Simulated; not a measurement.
# Al3Sr2, PBE: a self-consistent calculation at fixed positions

Program: an electronic-structure code (development build), plane waves with its own PAW datasets. The cell is a crystal's, with a point defect. It was generated, and needn't be a real material.

## Input

Lengths are in Å, energies in eV and positions fractional. Keys for the starting density, mixing and convergence are left out.

```yaml
crystal:
  lattice:
    - [0.001624, 3.967413, 3.967552]
    - [3.986499, -0.013289, 3.982465]
    - [4.00211, 3.997938, -0.0289]
  atoms:
    - { symbol: Al, position: [0.668617, 0.617856, 0.60225] }
    - { symbol: Al, position: [0.1732, 0.579598, 0.634625] }
    - { symbol: Al, position: [0.623303, 0.618584, 0.129907] }
    - { symbol: Sr, position: [0.997356, 0.018135, 0.020073] }
    - { symbol: Sr, position: [0.256931, 0.274207, 0.252355] }
kpoints:
  mp_grid: { grid: [4, 4, 4], shift: [0.0, 0.0, 0.5] }
magnetization:
  spin_polarized: false
scf:
  occupations: { method: fermi_dirac }
  lower_state_search: "off"
hamiltonian:
  pseudopotentials: { kind: paw }
  xc: pbe
basis:
  ecutwfc: 420
```

## Result

- Free energy: -8700.4867 eV per cell, -1740.0973 eV per atom (its zero depends on the PAW datasets)
- Energy extrapolated to zero smearing: -8700.4349 eV per cell
- Valence electrons: 29
- k-points at the start of the run: 32
- Spin: not polarised

Electrons near each atom are the smooth valence density's integral over a sphere (radii in Å: Al 1.40, Sr 1.40). The spheres may overlap, only waves up to 11 Å⁻¹ are summed, and the values aren't ionic charges.

| Atom | Electrons |
|---|---|
| Al 1 | 2.02 |
| Al 2 | 2.02 |
| Al 3 | 2.03 |
| Sr 4 | 8.16 |
| Sr 5 | 8.18 |

Long-wave Fourier components of the smooth valence density, as its integral over the cell times exp(-iG·r), in electrons:

| h k l | d, Å | Re | Im |
|---|---|---|---|
| 0 0 1 | 4.637 | 5.44 | -6.71 |
| 0 1 0 | 4.613 | 2.02 | -4.70 |
| 1 1 1 | 4.592 | 6.99 | 3.99 |
| 1 0 0 | 4.590 | 5.34 | -5.61 |
| 0 1 1 | 3.993 | 0.44 | -1.55 |
| 1 1 0 | 3.989 | -0.14 | -0.51 |
| 1 0 1 | 3.989 | 0.25 | 0.76 |
| 0 1 -1 | 2.836 | 8.72 | -0.52 |
| 1 1 2 | 2.828 | 7.87 | -2.49 |
| 1 0 -1 | 2.827 | 8.17 | 0.39 |
| 1 2 1 | 2.817 | 8.18 | -2.78 |
| 1 -1 0 | 2.816 | 8.68 | 1.11 |
| 2 1 1 | 2.805 | 8.01 | -1.69 |
| 1 0 2 | 2.417 | 3.77 | 2.73 |

This state isn't known to be the ground state.
